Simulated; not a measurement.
# Ru2O6Y2, PBE: a self-consistent calculation at fixed positions

Program: an electronic-structure code (development build), plane waves with its own PAW datasets. The cell is a known structure type with other elements put in, at an estimated volume. It was generated, and needn't be a real material.

## Input

Lengths are in Å, energies in eV and positions fractional. Keys for the starting density, mixing and convergence are left out.

```yaml
crystal:
  lattice:
    - [4.16635447, 0.0, 0.0]
    - [0.0, 4.16635447, 0.0]
    - [0.0, 0.0, 8.33270895]
  atoms:
    - { symbol: Ru, position: [0.0, 0.0, 0.0], spin: 3.65 }
    - { symbol: Ru, position: [0.0, 0.0, 0.5], spin: -3.65 }
    - { symbol: O, position: [0.5, 0.0, 0.0], spin: 0.6 }
    - { symbol: O, position: [0.5, 0.0, 0.5], spin: 0.6 }
    - { symbol: O, position: [0.0, 0.5, 0.0], spin: 0.6 }
    - { symbol: O, position: [0.0, 0.5, 0.5], spin: 0.6 }
    - { symbol: O, position: [0.0, 0.0, 0.25], spin: 0.6 }
    - { symbol: O, position: [0.0, 0.0, 0.75], spin: 0.6 }
    - { symbol: "Y", position: [0.5, 0.5, 0.25], spin: 0.6 }
    - { symbol: "Y", position: [0.5, 0.5, 0.75], spin: 0.6 }
kpoints:
  mp_grid: { grid: [4, 4, 2], shift: [0.0, 0.0, 0.0] }
magnetization:
  spin_polarized: true
scf:
  occupations: { method: fermi_dirac }
hamiltonian:
  pseudopotentials: { kind: paw }
  xc: pbe
basis:
  ecutwfc: 420
```

## Result

- Free energy: -22859.4403 eV per cell, -2285.9440 eV per atom (its zero depends on the PAW datasets)
- Valence electrons: 90
- Spin: collinear
- Total spin moment of the cell: about -2.7 μB

Electrons near each atom are the smooth valence density's integral over a sphere (radii in Å: Ru 1.40, O 0.95, Y 1.40). The spheres may overlap, only waves up to 11 Å⁻¹ are summed, and the values aren't ionic charges. The spin moments are the program's own, from other spheres that don't overlap.

| Atom | Electrons | Spin moment, μB |
|---|---|---|
| Ru 1 | 15.24 | -0.88 |
| Ru 2 | 15.24 | -0.88 |
| O 3 | 5.59 | -0.07 |
| O 4 | 5.59 | -0.07 |
| O 5 | 5.59 | -0.07 |
| O 6 | 5.59 | -0.07 |
| O 7 | 5.59 | -0.07 |
| O 8 | 5.59 | -0.07 |
| Y 9 | 8.44 | 0.00 |
| Y 10 | 8.44 | 0.00 |

Long-wave Fourier components of the smooth valence density, as the integral over the cell of the density times exp(-iG·r), in electrons:

| h k l | d, Å | Re | Im |
|---|---|---|---|
| 0 0 2 | 4.166 | 20.6 | 0.00 |
| 0 1 0 | 4.166 | 20.6 | 0.00 |
| 1 0 0 | 4.166 | 20.6 | 0.00 |
| 0 1 2 | 2.946 | 19.9 | 0.00 |
| 0 1 -2 | 2.946 | 19.9 | 0.00 |
| 1 0 2 | 2.946 | 19.9 | 0.00 |
| 1 0 -2 | 2.946 | 19.9 | 0.00 |
| 1 1 0 | 2.946 | 19.9 | 0.00 |
| 1 -1 0 | 2.946 | 19.9 | 0.00 |
| 1 1 2 | 2.405 | -15.0 | 0.00 |
| 1 1 -2 | 2.405 | -15.0 | 0.00 |
| 1 -1 2 | 2.405 | -15.0 | 0.00 |
| 1 -1 -2 | 2.405 | -15.0 | 0.00 |
| 0 0 4 | 2.083 | 37.3 | 0.00 |

This state isn't known to be the ground state.
